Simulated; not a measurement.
# MgCl2O2H4, r2SCAN: a self-consistent calculation at fixed positions

Program: an electronic-structure code (development build), plane waves with its own PAW datasets. The cell is strained, with displaced atoms. It was generated, and needn't be a real material.

## Input

Lengths are in Å, energies in eV and positions fractional. Keys for the starting density, mixing and convergence are left out.

```yaml
crystal:
  lattice:
    - [3.826344, 4.358913, 0.086585]
    - [3.458231, -4.040786, -0.170883]
    - [0.601368, -0.084069, -3.576209]
  atoms:
    - { symbol: Mg, position: [0.977327, 0.996712, 0.012606] }
    - { symbol: Cl, position: [0.253646, 0.252849, 0.410595] }
    - { symbol: Cl, position: [0.738356, 0.753281, 0.569833] }
    - { symbol: O, position: [0.236575, 0.765132, 0.006745] }
    - { symbol: O, position: [0.744135, 0.244643, 0.029274] }
    - { symbol: H, position: [0.368228, 0.772901, 0.899857] }
    - { symbol: H, position: [0.222206, 0.59217, 0.152397] }
    - { symbol: H, position: [0.609485, 0.221198, 0.181099] }
    - { symbol: H, position: [0.773767, 0.406924, 0.863086] }
kpoints:
  mp_grid: { grid: [3, 4, 5], shift: [0.5, 0.0, 0.0] }
magnetization:
  spin_polarized: false
scf:
  occupations: { method: gaussian, width: 0.0128 }
  lower_state_search: "off"
hamiltonian:
  pseudopotentials: { kind: paw }
  xc: r2scan
basis:
  ecutwfc: 500
```

## Result

- Free energy: -5301.1625 eV per cell, -589.0181 eV per atom (its zero depends on the PAW datasets)
- Energy extrapolated to zero smearing: -5301.1625 eV per cell
- Valence electrons: 40
- k-points at the start of the run: 31
- Spin: not polarised

Electrons near each atom are the smooth valence density's integral over a sphere (radii in Å: Mg 1.40, Cl 1.28, O 0.95, H 0.66). The spheres may overlap, only waves up to 11 Å⁻¹ are summed, and the values aren't ionic charges.

| Atom | Electrons |
|---|---|
| Mg 1 | 9.14 |
| Cl 2 | 6.29 |
| Cl 3 | 6.30 |
| O 4 | 6.20 |
| O 5 | 6.14 |
| H 6 | 1.53 |
| H 7 | 1.05 |
| H 8 | 1.23 |
| H 9 | 1.08 |

Long-wave Fourier components of the smooth valence density, as its integral over the cell times exp(-iG·r), in electrons:

| h k l | d, Å | Re | Im |
|---|---|---|---|
| 1 0 0 | 5.712 | 7.41 | 1.11 |
| 0 1 0 | 5.190 | 8.21 | 0.16 |
| 1 -1 0 | 4.182 | 5.41 | 0.39 |
| 1 1 0 | 3.572 | 9.83 | 1.57 |
| 0 0 1 | 3.564 | 11.1 | -2.43 |
| 0 1 1 | 3.203 | 2.69 | -0.42 |
| 1 0 1 | 3.172 | 4.09 | 0.09 |
| 1 0 -1 | 2.894 | 9.77 | 1.11 |
| 2 0 0 | 2.856 | -9.66 | 0.56 |
| 1 -1 -1 | 2.800 | -8.29 | -0.35 |
| 1 1 1 | 2.788 | 22.7 | 0.06 |
| 0 1 -1 | 2.729 | 10.7 | 0.69 |
| 2 -1 0 | 2.687 | 6.45 | 1.76 |
| 1 -1 1 | 2.632 | -7.36 | 0.08 |

This state isn't known to be the ground state.
